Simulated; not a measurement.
# LiBe2F6Cl, a composed functional: a self-consistent calculation at fixed positions

Program: an electronic-structure code (development build), plane waves with its own PAW datasets. The cell is a known structure type with other elements put in, then strained and with its atoms displaced. It was generated, and needn't be a real material.

## Input

Lengths are in Å, energies in eV and positions fractional. Keys for the starting density, mixing and convergence are left out.

```yaml
crystal:
  lattice:
    - [5.157042, -0.000661, -3.7e-05]
    - [-2.579093, 4.489964, 0.039725]
    - [-5.2e-05, 0.064338, 7.265163]
  atoms:
    - { symbol: Li, position: [0.972533, 0.000693, 0.998673] }
    - { symbol: Be, position: [0.33897, 0.66257, 0.983153] }
    - { symbol: Be, position: [0.692302, 0.341819, 0.005267] }
    - { symbol: F, position: [0.987299, 0.636621, 0.142417] }
    - { symbol: F, position: [0.358293, 0.363948, 0.135842] }
    - { symbol: F, position: [0.612194, 0.989822, 0.136307] }
    - { symbol: F, position: [0.373169, 0.996669, 0.864957] }
    - { symbol: F, position: [0.650575, 0.643701, 0.852774] }
    - { symbol: F, position: [0.026312, 0.377493, 0.872915] }
    - { symbol: Cl, position: [0.011142, 0.037789, 0.495454] }
kpoints:
  mp_grid: { grid: [4, 4, 3], shift: [0.0, 0.0, 0.5] }
magnetization:
  spin_polarized: false
scf:
  occupations: { method: fermi_dirac, width: 0.0339 }
  lower_state_search: "off"
hamiltonian:
  pseudopotentials: { kind: paw }
  xc: { exchange: { rpw86: 0.87, rpbe: 0.13 }, correlation: pbe }
basis:
  ecutwfc: 420
```

## Result

- Free energy: -6380.4514 eV per cell, -638.0451 eV per atom (its zero depends on the PAW datasets)
- Energy extrapolated to zero smearing: -6380.4153 eV per cell
- Valence electrons: 56
- k-points at the start of the run: 26
- Spin: not polarised

Electrons near each atom are the smooth valence density's integral over a sphere (radii in Å: Li 1.40, Be 1.31, F 0.96, Cl 1.28). The spheres may overlap, only waves up to 11 Å⁻¹ are summed, and the values aren't ionic charges.

| Atom | Electrons |
|---|---|
| Li 1 | 3.00 |
| Be 2 | 2.27 |
| Be 3 | 1.98 |
| F 4 | 6.64 |
| F 5 | 6.62 |
| F 6 | 6.64 |
| F 7 | 6.63 |
| F 8 | 6.64 |
| F 9 | 6.70 |
| Cl 10 | 5.69 |

Long-wave Fourier components of the smooth valence density, as its integral over the cell times exp(-iG·r), in electrons:

| h k l | d, Å | Re | Im |
|---|---|---|---|
| 0 0 1 | 7.264 | 25.6 | -0.24 |
| 0 1 0 | 4.489 | 1.90 | 0.00 |
| 1 -1 0 | 4.472 | 2.18 | 1.18 |
| 1 0 0 | 4.471 | 1.94 | -0.65 |
| 0 1 1 | 3.849 | -5.86 | 0.99 |
| 1 -1 -1 | 3.824 | -5.10 | -0.43 |
| 1 0 1 | 3.823 | -5.45 | -0.33 |
| 1 -1 1 | 3.793 | -6.36 | 0.41 |
| 1 0 -1 | 3.793 | -5.22 | 0.10 |
| 0 1 -1 | 3.789 | -4.70 | 1.32 |
| 0 0 2 | 3.632 | 1.82 | 0.33 |
| 0 1 2 | 2.848 | 5.14 | -2.12 |
| 1 -1 -2 | 2.832 | 4.96 | 1.72 |
| 1 0 2 | 2.831 | 6.02 | 0.31 |

This state isn't known to be the ground state.
